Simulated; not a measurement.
# Sn4Cu4Gd3, PBE: a self-consistent calculation at fixed positions

Program: an electronic-structure code (development build), plane waves with its own PAW datasets. The cell is strained, with displaced atoms. It was generated, and needn't be a real material.

## Input

Lengths are in Å, energies in eV and positions fractional. Keys for the starting density, mixing and convergence are left out.

```yaml
crystal:
  lattice:
    - [0.011497, -0.107802, 4.507333]
    - [0.056198, -6.620484, 0.167365]
    - [7.233015, 3.304527, -2.318414]
  atoms:
    - { symbol: Sn, position: [0.446005, 0.810148, 0.997809] }
    - { symbol: Sn, position: [0.479436, 0.213381, 0.995859] }
    - { symbol: Cu, position: [0.335859, 0.139577, 0.650376] }
    - { symbol: Cu, position: [0.710029, 0.834323, 0.346778] }
    - { symbol: Cu, position: [0.374453, 0.524761, 0.670951] }
    - { symbol: Cu, position: [0.698865, 0.483293, 0.361734] }
    - { symbol: Gd, position: [0.980125, 0.52368, 0.997026] }
    - { symbol: Gd, position: [0.096055, 0.140973, 0.245297] }
    - { symbol: Gd, position: [0.875251, 0.890235, 0.743689] }
    - { symbol: Sn, position: [0.225137, 0.752819, 0.444796] }
    - { symbol: Sn, position: [0.847048, 0.326355, 0.592465] }
kpoints:
  mp_grid: { grid: [4, 3, 3], shift: [0.0, 0.0, 0.5] }
magnetization:
  spin_polarized: false
scf:
  occupations: { method: fermi_dirac }
  lower_state_search: "off"
hamiltonian:
  pseudopotentials: { kind: paw }
  xc: pbe
basis:
  ecutwfc: 420
```

## Result

- Free energy: -78576.6284 eV per cell, -7143.3299 eV per atom (its zero depends on the PAW datasets)
- Energy extrapolated to zero smearing: -78575.3500 eV per cell
- Valence electrons: 186
- k-points at the start of the run: 19
- Spin: not polarised

Electrons near each atom are the smooth valence density's integral over a sphere (radii in Å: Sn 1.40, Cu 1.40, Gd 1.40). The spheres may overlap, only waves up to 11 Å⁻¹ are summed, and the values aren't ionic charges.

| Atom | Electrons |
|---|---|
| Sn 1 | 12.61 |
| Sn 2 | 12.55 |
| Cu 3 | 18.79 |
| Cu 4 | 18.71 |
| Cu 5 | 18.73 |
| Cu 6 | 18.69 |
| Gd 7 | 15.98 |
| Gd 8 | 15.88 |
| Gd 9 | 15.95 |
| Sn 10 | 12.55 |
| Sn 11 | 12.55 |

Long-wave Fourier components of the smooth valence density, as the integral over the cell of the density times exp(-iG·r), in electrons:

| h k l | d, Å | Re | Im |
|---|---|---|---|
| 0 0 1 | 7.266 | -22.3 | 5.35 |
| 0 1 0 | 6.058 | -6.56 | 3.54 |
| 0 1 -1 | 5.983 | -3.90 | -1.00 |
| 1 0 0 | 4.307 | -8.22 | 2.76 |
| 1 0 -1 | 4.296 | -19.0 | 2.11 |
| 0 1 1 | 3.939 | 12.4 | -2.97 |
| 0 1 -2 | 3.878 | 14.3 | 7.14 |
| 1 1 -1 | 3.810 | 12.0 | 3.51 |
| 1 -1 0 | 3.640 | 15.1 | -7.88 |
| 0 0 2 | 3.633 | -3.63 | -0.95 |
| 1 1 0 | 3.393 | -11.0 | -10.1 |
| 1 1 -2 | 3.356 | -13.5 | -3.43 |
| 0 2 -1 | 3.307 | -5.14 | -16.8 |
| 1 0 1 | 3.306 | 25.3 | -14.1 |

This state isn't known to be the ground state. Spin polarisation was switched off, and a magnetic state may lie much lower.
